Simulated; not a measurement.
# MgTl, PBEsol with spin-orbit coupling: a self-consistent calculation at fixed positions

Program: an electronic-structure code (development build), plane waves with its own PAW datasets. The cell is a known structure type with other elements put in, at an estimated volume, with no exact symmetry. It was generated, and needn't be a real material.

## Input

Lengths are in Å, energies in eV and positions fractional. Keys for the starting density, mixing and convergence are left out.

```yaml
crystal:
  lattice:
    - [3.56272165, 0.00395843, 0.0045638]
    - [0.00395843, 3.55819288, -0.00466686]
    - [0.0045638, -0.00466686, 3.59163738]
  atoms:
    - { symbol: Mg, position: [0.014155, 0.996431, 0.014279] }
    - { symbol: Tl, position: [0.518135, 0.538964, 0.468332] }
kpoints:
  mp_grid: { grid: [5, 5, 5], shift: [0.5, 0.0, 0.0] }
magnetization:
  noncollinear: true
  spin_orbit: true
scf:
  occupations: { method: fermi_dirac, width: 0.0109 }
hamiltonian:
  pseudopotentials: { kind: paw_fr }
  xc: pbesol
basis:
  ecutwfc: 420
```

## Result

- Free energy: -13242.9347 eV per cell, -6621.4673 eV per atom (its zero depends on the PAW datasets)
- Energy extrapolated to zero smearing: -13242.9346 eV per cell
- Valence electrons: 23
- k-points at the start of the run: 63
- Spin: spinor wavefunctions, with every site's spin moment under 0.01 μB

Electrons near each atom are the smooth valence density's integral over a sphere (radii in Å: Mg 1.40, Tl 1.40). The spheres may overlap, only waves up to 11 Å⁻¹ are summed, and the values aren't ionic charges.

| Atom | Electrons |
|---|---|
| Mg 1 | 8.86 |
| Tl 2 | 11.42 |

Long-wave Fourier components of the smooth valence density, as its integral over the cell times exp(-iG·r), in electrons:

| h k l | d, Å | Re | Im |
|---|---|---|---|
| 0 0 1 | 3.592 | -0.51 | -2.33 |
| 1 0 0 | 3.563 | -0.55 | 0.26 |
| 0 1 0 | 3.558 | -0.36 | 2.17 |
| 1 0 1 | 2.533 | 11.9 | -0.69 |
| 0 1 -1 | 2.531 | 11.5 | -1.64 |
| 1 0 -1 | 2.526 | 11.8 | -1.69 |
| 0 1 1 | 2.525 | 12.0 | -0.69 |
| 1 1 0 | 2.520 | 11.6 | -2.36 |
| 1 -1 0 | 2.515 | 11.9 | -0.01 |
| 1 -1 1 | 2.064 | 1.99 | -2.46 |
| 1 1 -1 | 2.063 | 2.50 | 2.24 |
| 1 1 1 | 2.063 | 1.87 | -0.28 |
| 1 -1 -1 | 2.057 | 1.92 | 0.14 |
| 0 0 2 | 1.796 | 8.03 | 0.20 |

This state isn't known to be the ground state.
